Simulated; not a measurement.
# F2S2Pr2, PBE: a self-consistent calculation at fixed positions

Program: an electronic-structure code (development build), plane waves with its own PAW datasets. The cell is a known structure type with other elements put in, then strained and with its atoms displaced. It was generated, and needn't be a real material.

## Input

Lengths are in Å, energies in eV and positions fractional. Keys for the starting density, mixing and convergence are left out.

```yaml
crystal:
  lattice:
    - [3.731141, 0.066575, -0.041952]
    - [0.066575, 3.753883, -0.034687]
    - [-0.076302, -0.063089, 7.214692]
  atoms:
    - { symbol: F, position: [0.737667, 0.277768, 0.997252] }
    - { symbol: F, position: [0.244071, 0.752565, 0.990225] }
    - { symbol: S, position: [0.269884, 0.244568, 0.653572] }
    - { symbol: S, position: [0.73417, 0.759892, 0.349769] }
    - { symbol: Pr, position: [0.234946, 0.238475, 0.233931] }
    - { symbol: Pr, position: [0.732891, 0.747414, 0.779354] }
kpoints:
  mp_grid: { grid: [5, 5, 3], shift: [0.0, 0.0, 0.5] }
magnetization:
  spin_polarized: false
scf:
  occupations: { method: cold, width: 0.0438 }
  lower_state_search: "off"
hamiltonian:
  pseudopotentials: { kind: paw }
  xc: pbe
basis:
  ecutwfc: 420
```

## Result

- Free energy: -17299.8792 eV per cell, -2883.3132 eV per atom (its zero depends on the PAW datasets)
- Energy extrapolated to zero smearing: -17299.8750 eV per cell
- Valence electrons: 52
- k-points at the start of the run: 38
- Spin: not polarised

Electrons near each atom are the smooth valence density's integral over a sphere (radii in Å: F 0.96, S 1.32, Pr 1.40). The spheres may overlap, only waves up to 11 Å⁻¹ are summed, and the values aren't ionic charges.

| Atom | Electrons |
|---|---|
| F 1 | 6.74 |
| F 2 | 6.74 |
| S 3 | 5.47 |
| S 4 | 5.47 |
| Pr 5 | 10.44 |
| Pr 6 | 10.46 |

Long-wave Fourier components of the smooth valence density, as its integral over the cell times exp(-iG·r), in electrons:

| h k l | d, Å | Re | Im |
|---|---|---|---|
| 0 0 1 | 7.213 | 10.4 | 0.47 |
| 0 1 0 | 3.752 | -0.19 | 0.09 |
| 1 0 0 | 3.729 | -1.16 | -0.02 |
| 0 0 2 | 3.606 | -4.13 | 2.12 |
| 0 1 -1 | 3.352 | 6.72 | 1.22 |
| 1 0 -1 | 3.341 | 7.35 | 1.84 |
| 0 1 1 | 3.305 | -8.73 | -0.09 |
| 1 0 1 | 3.284 | -6.99 | -0.87 |
| 1 1 0 | 2.693 | -3.38 | -1.63 |
| 0 1 -2 | 2.623 | 5.68 | 0.37 |
| 1 0 -2 | 2.620 | 5.88 | 0.50 |
| 1 -1 0 | 2.599 | 2.84 | -1.03 |
| 0 1 2 | 2.578 | -7.68 | 0.26 |
| 1 0 2 | 2.565 | -5.58 | 0.12 |

This state isn't known to be the ground state.
